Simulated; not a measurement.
# Au3Mg3, PBE: a self-consistent calculation at fixed positions

Program: an electronic-structure code (development build), plane waves with its own PAW datasets. The cell is a slab in vacuum. It was generated, and needn't be a real material.

## Input

Lengths are in Å, energies in eV and positions fractional. Keys for the starting density, mixing and convergence are left out.

```yaml
crystal:
  lattice:
    - [4.642901, 0.0, 0.0]
    - [2.309997, -4.00188, 0.0]
    - [0.0, 0.0, 21.85769588]
  atoms:
    - { symbol: Au, position: [0.258284, 0.23233, 0.43606097] }
    - { symbol: Au, position: [0.578398, 0.596773, 0.52034245] }
    - { symbol: Au, position: [0.911101, 0.918029, 0.61112095] }
    - { symbol: Mg, position: [0.58827, 0.585498, 0.38887905] }
    - { symbol: Mg, position: [0.934958, 0.891218, 0.47786585] }
    - { symbol: Mg, position: [0.271553, 0.251082, 0.56237081] }
kpoints:
  mp_grid: { grid: [5, 5, 1], shift: [0.5, 0.0, 0.0] }
magnetization:
  spin_polarized: false
scf:
  occupations: { method: cold, width: 0.0302 }
  lower_state_search: "off"
hamiltonian:
  pseudopotentials: { kind: paw }
  xc: pbe
efield:
  axis: 3
  dipole_correction: true
basis:
  ecutwfc: 420
```

## Result

- Free energy: -45220.5194 eV per cell, -7536.7532 eV per atom (its zero depends on the PAW datasets)
- Energy extrapolated to zero smearing: -45220.5192 eV per cell
- Valence electrons: 87
- k-points at the start of the run: 13
- Spin: not polarised

Electrons near each atom are the smooth valence density's integral over a sphere (radii in Å: Au 1.40, Mg 1.40). The spheres may overlap, only waves up to 11 Å⁻¹ are summed, and the values aren't ionic charges.

| Atom | Electrons |
|---|---|
| Au 1 | 17.85 |
| Au 2 | 17.84 |
| Au 3 | 17.72 |
| Mg 4 | 8.79 |
| Mg 5 | 9.02 |
| Mg 6 | 8.96 |

Long-wave Fourier components of the smooth valence density, as its integral over the cell times exp(-iG·r), in electrons:

| h k l | d, Å | Re | Im |
|---|---|---|---|
| 0 0 1 | 21.858 | -76.9 | 3.20 |
| 0 0 2 | 10.929 | 51.3 | -4.12 |
| 0 0 3 | 7.286 | -21.1 | 2.05 |
| 0 0 4 | 5.464 | -2.42 | 1.69 |
| 0 0 5 | 4.372 | 13.0 | -4.64 |
| 1 0 0 | 4.021 | -1.68 | -0.51 |
| 1 1 0 | 4.011 | -1.56 | 0.18 |
| 0 1 0 | 4.002 | 1.66 | 2.13 |
| 1 0 1 | 3.955 | -2.53 | 10.8 |
| 1 0 -1 | 3.955 | 8.10 | -7.68 |
| 1 1 1 | 3.945 | -8.28 | 6.12 |
| 1 1 -1 | 3.945 | 12.9 | -3.89 |
| 0 1 1 | 3.936 | -5.08 | 8.05 |
| 0 1 -1 | 3.936 | 4.64 | -10.4 |

This state isn't known to be the ground state.
